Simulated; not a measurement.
# Mg2Sb2Ba, a composed functional with spin-orbit coupling: a self-consistent calculation at fixed positions

Program: an electronic-structure code (development build), plane waves with its own PAW datasets. The cell is strained, with displaced atoms. It was generated, and needn't be a real material.

## Input

Lengths are in Å, energies in eV and positions fractional. Keys for the starting density, mixing and convergence are left out.

```yaml
crystal:
  lattice:
    - [2.467733, 4.207013, 0.019118]
    - [-2.389329, 4.161746, -0.019462]
    - [0.065513, -0.000338, 8.211969]
  atoms:
    - { symbol: Mg, position: [0.340452, 0.314509, 0.622958] }
    - { symbol: Mg, position: [0.671419, 0.670364, 0.373708] }
    - { symbol: Sb, position: [0.326892, 0.33146, 0.264796] }
    - { symbol: Sb, position: [0.63988, 0.68289, 0.730719] }
    - { symbol: Ba, position: [0.007676, 0.989259, 0.992246] }
kpoints:
  mp_grid: { grid: [3, 3, 1], shift: [0, 0, 0] }
magnetization:
  noncollinear: true
  spin_orbit: true
scf:
  occupations: { method: methfessel_paxton, width: 0.0952 }
hamiltonian:
  pseudopotentials: { kind: paw_fr }
  xc: { exchange: pbesol, correlation: pbesol, exx: { coeff: 0.086 } }
basis:
  ecutwfc: 420
```

## Result

The hybrid ran on the mesh above. Its free energy and density were then corrected to a 4×4×3 mesh, by adding the change that a PBEsol run showed between the two meshes.

- Free energy: -22540.6512 eV per cell, -4508.1302 eV per atom (its zero depends on the PAW datasets)
- Valence electrons: 60
- k-points at the start of the run: 5
- Spin: spinor wavefunctions, with every site's spin moment under 0.01 μB

Electrons near each atom are the smooth valence density's integral over a sphere (radii in Å: Mg 1.40, Sb 1.40, Ba 1.40). The spheres may overlap, only waves up to 11 Å⁻¹ are summed, and the values aren't ionic charges.

| Atom | Electrons |
|---|---|
| Mg 1 | 8.83 |
| Mg 2 | 8.82 |
| Sb 3 | 13.22 |
| Sb 4 | 13.24 |
| Ba 5 | 7.34 |

Long-wave Fourier components of the smooth valence density, as its integral over the cell times exp(-iG·r), in electrons:

| h k l | d, Å | Re | Im |
|---|---|---|---|
| 0 0 1 | 8.211 | -7.85 | 0.21 |
| 1 0 0 | 4.234 | -15.2 | -1.29 |
| 1 1 0 | 4.184 | -14.5 | -0.66 |
| 0 1 0 | 4.166 | -11.7 | 0.50 |
| 0 0 2 | 4.106 | -16.4 | -0.09 |
| 1 0 1 | 3.785 | 3.57 | -2.33 |
| 1 0 -1 | 3.743 | 19.5 | 1.42 |
| 0 1 -1 | 3.736 | 19.5 | -1.27 |
| 1 1 -1 | 3.728 | 2.77 | -0.91 |
| 1 1 1 | 3.727 | 20.9 | 1.67 |
| 0 1 1 | 3.695 | 1.55 | 1.93 |
| 1 0 2 | 2.968 | 3.75 | 2.05 |
| 0 1 -2 | 2.945 | 20.2 | -0.10 |
| 1 1 -2 | 2.931 | 3.21 | 0.24 |

This state isn't known to be the ground state.
